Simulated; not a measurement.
# Sr2NiN2, PBE with spin-orbit coupling: a self-consistent calculation at fixed positions

Program: an electronic-structure code (development build), plane waves with its own PAW datasets. The cell is a known structure type with other elements put in, at an estimated volume. It was generated, and needn't be a real material.

## Input

Lengths are in Å, energies in eV and positions fractional. Keys for the starting density, mixing and convergence are left out.

```yaml
crystal:
  lattice:
    - [0.0, 3.86046703, 0.0]
    - [3.86046703, 0.0, 0.0]
    - [1.93023351, 1.93023351, -6.47364924]
  atoms:
    - { symbol: Sr, position: [0.3409, 0.3409, 0.3182] }
    - { symbol: Sr, position: [0.6591, 0.6591, 0.6818] }
    - { symbol: Ni, position: [0.0, 0.0, 0.0], spin: 2, spin_axis: [0.27474, 0.27474, -0.92143] }
    - { symbol: "N", position: [0.1449, 0.1449, 0.7102] }
    - { symbol: "N", position: [0.8551, 0.8551, 0.2898] }
kpoints:
  mp_grid: { grid: [5, 5, 3], shift: [0.5, 0.5, 0.0] }
magnetization:
  noncollinear: true
  spin_orbit: true
scf:
  occupations: { method: fermi_dirac }
hamiltonian:
  pseudopotentials: { kind: paw_fr }
  xc: pbe
basis:
  ecutwfc: 420
```

## Result

- Free energy: -13699.9845 eV per cell, -2739.9969 eV per atom (its zero depends on the PAW datasets)
- Energy extrapolated to zero smearing: -13699.9630 eV per cell
- Valence electrons: 48
- k-points at the start of the run: 24
- Spin: spinor wavefunctions
- Total spin moment of the cell: about (1.3, 1.3, 0.0) μB

Electrons near each atom are the smooth valence density's integral over a sphere (radii in Å: Sr 1.40, Ni 1.38, N 1.02). The spheres may overlap, only waves up to 11 Å⁻¹ are summed, and the values aren't ionic charges. The spin moments are the program's own, under a smooth weight round each atom that overlaps its neighbours', so an atom can show some of a neighbour's spin and they needn't add up to the total.

| Atom | Electrons | Spin moment (x, y, z), μB |
|---|---|---|
| Sr 1 | 8.09 | 0.02, 0.02, 0.00 |
| Sr 2 | 8.09 | 0.02, 0.02, 0.00 |
| Ni 3 | 17.86 | 0.72, 0.72, -0.01 |
| N 4 | 4.71 | 0.27, 0.27, 0.00 |
| N 5 | 4.71 | 0.27, 0.27, 0.00 |

Long-wave Fourier components of the smooth valence density, as its integral over the cell times exp(-iG·r), in electrons:

| h k l | d, Å | Re | Im |
|---|---|---|---|
| 0 0 1 | 6.474 | 7.68 | 0.00 |
| 0 1 0 | 3.700 | 13.5 | 0.00 |
| 1 0 0 | 3.700 | 13.5 | 0.00 |
| 0 1 1 | 3.700 | 13.5 | 0.00 |
| 1 0 1 | 3.700 | 13.5 | 0.00 |
| 0 0 2 | 3.237 | 0.79 | 0.00 |
| 0 1 -1 | 2.877 | 15.9 | 0.00 |
| 1 0 -1 | 2.877 | 15.9 | 0.00 |
| 0 1 2 | 2.877 | 15.9 | 0.00 |
| 1 0 2 | 2.877 | 15.9 | 0.00 |
| 1 1 1 | 2.730 | 27.4 | 0.00 |
| 1 -1 0 | 2.730 | 27.4 | 0.00 |
| 1 1 0 | 2.515 | 7.64 | 0.00 |
| 1 -1 1 | 2.515 | 7.64 | 0.00 |

This state isn't known to be the ground state.
